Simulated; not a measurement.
# Sr2H2I2, r2SCAN: a self-consistent calculation at fixed positions

Program: an electronic-structure code (development build), plane waves with its own PAW datasets. The cell is a known structure type with other elements put in, at an estimated volume, with no exact symmetry. It was generated, and needn't be a real material.

## Input

Lengths are in Å, energies in eV and positions fractional. Keys for the starting density, mixing and convergence are left out.

```yaml
crystal:
  lattice:
    - [4.27880363, 0.06369949, 0.00130162]
    - [0.06369949, 4.24301773, -0.04015424]
    - [0.00251538, -0.07762548, 8.32555681]
  atoms:
    - { symbol: Sr, position: [0.022866, 0.499892, 0.192632] }
    - { symbol: Sr, position: [0.483201, 0.962994, 0.834562] }
    - { symbol: H, position: [0.015806, 0.003065, 0.018041] }
    - { symbol: H, position: [0.504715, 0.434259, 0.025494] }
    - { symbol: I, position: [0.07824, 0.495891, 0.684269] }
    - { symbol: I, position: [0.487941, 0.960069, 0.286827] }
kpoints:
  mp_grid: { grid: [4, 4, 2], shift: [0.0, 0.5, 0.5] }
magnetization:
  spin_polarized: false
scf:
  occupations: { method: cold, width: 0.0702 }
  lower_state_search: "off"
hamiltonian:
  pseudopotentials: { kind: paw }
  xc: r2scan
basis:
  ecutwfc: 500
```

## Result

- Free energy: -22205.0202 eV per cell, -3700.8367 eV per atom (its zero depends on the PAW datasets)
- Energy extrapolated to zero smearing: -22205.0202 eV per cell
- Valence electrons: 56
- k-points at the start of the run: 16
- Spin: not polarised

Electrons near each atom are the smooth valence density's integral over a sphere (radii in Å: Sr 1.40, H 0.66, I 1.40). The spheres may overlap, only waves up to 11 Å⁻¹ are summed, and the values aren't ionic charges.

| Atom | Electrons |
|---|---|
| Sr 1 | 8.08 |
| Sr 2 | 8.04 |
| H 3 | 0.65 |
| H 4 | 0.65 |
| I 5 | 15.22 |
| I 6 | 15.26 |

Long-wave Fourier components of the smooth valence density, as its integral over the cell times exp(-iG·r), in electrons:

| h k l | d, Å | Re | Im |
|---|---|---|---|
| 0 0 1 | 8.324 | -0.36 | -1.85 |
| 1 0 0 | 4.277 | -1.53 | -8.81 |
| 0 1 0 | 4.241 | -0.51 | 3.95 |
| 0 0 2 | 4.162 | -25.9 | -2.84 |
| 0 1 -1 | 3.808 | 1.05 | 11.8 |
| 1 0 1 | 3.806 | 1.72 | 13.0 |
| 1 0 -1 | 3.803 | -6.51 | -9.33 |
| 0 1 1 | 3.751 | 5.01 | -12.3 |
| 1 1 0 | 3.058 | -26.4 | 0.64 |
| 0 1 -2 | 2.999 | 1.84 | -21.9 |
| 1 0 2 | 2.985 | -1.40 | -13.4 |
| 1 0 -2 | 2.982 | 4.97 | 22.7 |
| 1 -1 0 | 2.968 | -26.0 | 7.54 |
| 0 1 2 | 2.943 | -2.83 | 15.6 |

This state isn't known to be the ground state.
